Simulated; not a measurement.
# Sn2Se4N4C4, r2SCAN: a self-consistent calculation at fixed positions

Program: an electronic-structure code (development build), plane waves with its own PAW datasets. The cell is a known structure type with other elements put in, then strained and with its atoms displaced. It was generated, and needn't be a real material.

## Input

Lengths are in Å, energies in eV and positions fractional. Keys for the starting density, mixing and convergence are left out.

```yaml
crystal:
  lattice:
    - [4.985831, -0.116042, 0.035083]
    - [-0.460532, 5.931903, -0.02334]
    - [-1.208525, -2.004101, 10.445983]
  atoms:
    - { symbol: Sn, position: [0.670621, 0.178651, 0.243029] }
    - { symbol: Sn, position: [0.344785, 0.804933, 0.754394] }
    - { symbol: Se, position: [0.245604, 0.859903, 0.093461] }
    - { symbol: Se, position: [0.773952, 0.141087, 0.905294] }
    - { symbol: Se, position: [0.1167, 0.293984, 0.638463] }
    - { symbol: Se, position: [0.824046, 0.709851, 0.369981] }
    - { symbol: "N", position: [0.376146, 0.408801, 0.156752] }
    - { symbol: "N", position: [0.626573, 0.584428, 0.851229] }
    - { symbol: "N", position: [0.454489, 0.213308, 0.410819] }
    - { symbol: "N", position: [0.529489, 0.760985, 0.584621] }
    - { symbol: C, position: [0.307452, 0.599713, 0.135731] }
    - { symbol: C, position: [0.690985, 0.395091, 0.879107] }
    - { symbol: C, position: [0.304792, 0.259772, 0.498204] }
    - { symbol: C, position: [0.677384, 0.743875, 0.503373] }
kpoints:
  mp_grid: { grid: [4, 3, 2], shift: [0.5, 0.0, 0.0] }
magnetization:
  spin_polarized: false
scf:
  occupations: { method: fermi_dirac }
  lower_state_search: "off"
hamiltonian:
  pseudopotentials: { kind: paw }
  xc: r2scan
total_charge: 1
basis:
  ecutwfc: 500
```

## Result

- Free energy: -36533.6680 eV per cell, -2609.5477 eV per atom (its zero depends on the PAW datasets)
- Energy extrapolated to zero smearing: -36533.5809 eV per cell
- Valence electrons: 127
- k-points at the start of the run: 12
- Spin: not polarised

Electrons near each atom are the smooth valence density's integral over a sphere (radii in Å: Sn 1.40, Se 1.40, N 1.02, C 1.06). The spheres may overlap, only waves up to 11 Å⁻¹ are summed, and the values aren't ionic charges.

| Atom | Electrons |
|---|---|
| Sn 1 | 11.97 |
| Sn 2 | 12.02 |
| Se 3 | 15.29 |
| Se 4 | 15.42 |
| Se 5 | 15.05 |
| Se 6 | 15.43 |
| N 7 | 5.08 |
| N 8 | 5.07 |
| N 9 | 5.13 |
| N 10 | 5.34 |
| C 11 | 4.41 |
| C 12 | 4.50 |
| C 13 | 4.27 |
| C 14 | 4.81 |

Long-wave Fourier components of the smooth valence density, as its integral over the cell times exp(-iG·r), in electrons:

| h k l | d, Å | Re | Im |
|---|---|---|---|
| 0 0 1 | 10.447 | 0.94 | 0.17 |
| 0 1 0 | 5.807 | 7.49 | 0.40 |
| 0 1 -1 | 5.554 | 5.53 | 0.47 |
| 0 0 2 | 5.224 | -7.73 | 0.15 |
| 1 0 0 | 4.925 | -12.0 | 2.92 |
| 0 1 1 | 4.703 | 16.4 | -2.58 |
| 1 0 -1 | 4.681 | -13.2 | -5.05 |
| 0 1 -2 | 4.323 | 2.83 | 0.80 |
| 1 0 1 | 4.258 | 3.90 | 1.71 |
| 1 -1 0 | 4.004 | -10.0 | 6.13 |
| 1 0 -2 | 3.825 | 54.1 | 2.62 |
| 1 -1 1 | 3.782 | -52.6 | -3.28 |
| 1 -1 -1 | 3.697 | -1.83 | 0.44 |
| 1 1 -1 | 3.594 | 16.7 | 0.02 |

This state isn't known to be the ground state.
